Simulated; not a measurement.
# F8Li2AuPb, PBEsol: a self-consistent calculation at fixed positions

Program: an electronic-structure code (development build), plane waves with its own PAW datasets. The cell is a crystal's, with a point defect. It was generated, and needn't be a real material.

## Input

Lengths are in Å, energies in eV and positions fractional. Keys for the starting density, mixing and convergence are left out.

```yaml
crystal:
  lattice:
    - [0.03552, 5.698944, -0.004316]
    - [5.772253, -2.8127, 0.028967]
    - [2.410979, 0.019364, -5.00408]
  atoms:
    - { symbol: F, position: [0.213954, 0.22385, 0.831529] }
    - { symbol: F, position: [0.948522, 0.767805, 0.687741] }
    - { symbol: F, position: [0.811917, 0.766801, 0.175771] }
    - { symbol: F, position: [0.013747, 0.2379, 0.316384] }
    - { symbol: Li, position: [0.016537, 0.002352, 0.740906] }
    - { symbol: Li, position: [0.016553, 0.005163, 0.24668] }
    - { symbol: F, position: [0.445573, 0.790702, 0.565744] }
    - { symbol: F, position: [0.640306, 0.193094, 0.966975] }
    - { symbol: F, position: [0.577701, 0.234275, 0.441482] }
    - { symbol: F, position: [0.345798, 0.795719, 0.049752] }
    - { symbol: Au, position: [0.474409, 0.484992, 0.499494] }
    - { symbol: Pb, position: [0.002734, 0.488256, 0.98881] }
kpoints:
  mp_grid: { grid: [4, 4, 4], shift: [0.0, 0.5, 0.5] }
magnetization:
  spin_polarized: false
scf:
  occupations: { method: fermi_dirac, width: 0.0533 }
  lower_state_search: "off"
hamiltonian:
  pseudopotentials: { kind: paw }
  xc: pbesol
basis:
  ecutwfc: 420
```

## Result

- Free energy: -31568.4345 eV per cell, -2630.7029 eV per atom (its zero depends on the PAW datasets)
- Energy extrapolated to zero smearing: -31568.4066 eV per cell
- Valence electrons: 95
- k-points at the start of the run: 32
- Spin: not polarised

Electrons near each atom are the smooth valence density's integral over a sphere (radii in Å: F 0.96, Li 1.40, Au 1.40, Pb 1.40). The spheres may overlap, only waves up to 11 Å⁻¹ are summed, and the values aren't ionic charges.

| Atom | Electrons |
|---|---|
| F 1 | 6.74 |
| F 2 | 6.76 |
| F 3 | 6.67 |
| F 4 | 6.78 |
| Li 5 | 5.55 |
| Li 6 | 4.56 |
| F 7 | 6.54 |
| F 8 | 6.58 |
| F 9 | 6.58 |
| F 10 | 6.56 |
| Au 11 | 17.73 |
| Pb 12 | 12.12 |

Long-wave Fourier components of the smooth valence density, as its integral over the cell times exp(-iG·r), in electrons:

| h k l | d, Å | Re | Im |
|---|---|---|---|
| 0 1 0 | 5.228 | -12.3 | -2.26 |
| 1 0 0 | 5.026 | -3.43 | -1.39 |
| 0 0 1 | 5.015 | -3.55 | 0.25 |
| 1 -1 0 | 4.981 | 6.34 | 0.58 |
| 0 1 1 | 4.791 | 4.84 | 1.04 |
| 1 0 1 | 3.989 | 30.5 | -0.26 |
| 1 -1 -1 | 3.960 | -29.9 | -2.28 |
| 1 0 -1 | 3.230 | 13.5 | 0.65 |
| 1 -1 1 | 3.222 | -15.2 | 0.31 |
| 1 1 1 | 3.123 | -23.9 | -4.99 |
| 1 -2 -1 | 3.088 | 21.6 | -3.81 |
| 0 1 -1 | 3.027 | 8.00 | 0.47 |
| 1 1 0 | 2.987 | 5.25 | 2.62 |
| 1 -2 0 | 2.959 | -3.17 | -1.95 |

This state isn't known to be the ground state.
